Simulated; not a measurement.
# Os2Pr2Si2Sr2H2I2, r2SCAN: a self-consistent calculation at fixed positions

Program: an electronic-structure code (development build), plane waves with its own PAW datasets. The cell is a stack of two films. It was generated, and needn't be a real material.

## Input

Lengths are in Å, energies in eV and positions fractional. Keys for the starting density, mixing and convergence are left out.

```yaml
crystal:
  lattice:
    - [4.325284, 0.040444, -0.070032]
    - [0.040444, 4.431777, 0.088549]
    - [-0.268774, 0.339838, 16.449274]
  atoms:
    - { symbol: Os, position: [0.53661, 0.365428, 0.102032] }
    - { symbol: Os, position: [0.04269, 0.834107, 0.10983] }
    - { symbol: Pr, position: [0.071439, 0.386039, 0.37637] }
    - { symbol: Pr, position: [0.595218, 0.854649, 0.231539] }
    - { symbol: Si, position: [0.120282, 0.403042, 0.171363] }
    - { symbol: Si, position: [0.585533, 0.850929, 0.023918] }
    - { symbol: Sr, position: [0.539877, 0.198044, 0.806574] }
    - { symbol: Sr, position: [0.006357, 0.716118, 0.587681] }
    - { symbol: H, position: [0.459077, 0.688753, 0.698468] }
    - { symbol: H, position: [0.992682, 0.194624, 0.698963] }
    - { symbol: I, position: [0.445837, 0.192243, 0.538505] }
    - { symbol: I, position: [0.029412, 0.711742, 0.846975] }
kpoints:
  mp_grid: { grid: [4, 4, 2], shift: [0.0, 0.0, 0.5] }
magnetization:
  spin_polarized: false
scf:
  occupations: { method: fermi_dirac, width: 0.024 }
hamiltonian:
  pseudopotentials: { kind: paw }
  xc: r2scan
basis:
  ecutwfc: 500
```

## Result

- Free energy: -60169.8528 eV per cell, -5014.1544 eV per atom (its zero depends on the PAW datasets)
- Energy extrapolated to zero smearing: -60169.8179 eV per cell
- Valence electrons: 122
- k-points at the start of the run: 16
- Spin: not polarised

Electrons near each atom are the smooth valence density's integral over a sphere (radii in Å: Os 1.40, Pr 1.40, Si 1.40, Sr 1.40, H 0.66, I 1.40). The spheres may overlap, only waves up to 11 Å⁻¹ are summed, and the values aren't ionic charges.

| Atom | Electrons |
|---|---|
| Os 1 | 14.94 |
| Os 2 | 15.05 |
| Pr 3 | 10.35 |
| Pr 4 | 10.45 |
| Si 5 | 4.28 |
| Si 6 | 3.36 |
| Sr 7 | 7.99 |
| Sr 8 | 8.02 |
| H 9 | 0.60 |
| H 10 | 0.60 |
| I 11 | 15.23 |
| I 12 | 15.22 |

Long-wave Fourier components of the smooth valence density, as its integral over the cell times exp(-iG·r), in electrons:

| h k l | d, Å | Re | Im |
|---|---|---|---|
| 0 0 1 | 16.433 | 10.7 | -11.0 |
| 0 0 2 | 8.216 | 1.53 | -19.7 |
| 0 0 3 | 5.478 | -36.6 | -7.50 |
| 0 1 0 | 4.428 | -1.47 | 3.90 |
| 1 0 0 | 4.323 | 1.09 | -5.40 |
| 0 1 1 | 4.321 | -2.64 | 19.4 |
| 0 1 -1 | 4.232 | 1.09 | 16.4 |
| 1 0 -1 | 4.215 | 1.67 | 1.59 |
| 1 0 1 | 4.147 | 6.44 | 11.8 |
| 0 0 4 | 4.108 | -25.5 | -33.7 |
| 0 1 2 | 3.967 | -1.12 | -18.4 |
| 1 0 -2 | 3.879 | -6.40 | -21.3 |
| 0 1 -2 | 3.833 | -0.43 | -5.30 |
| 1 0 2 | 3.775 | -2.62 | 8.52 |

This state isn't known to be the ground state.
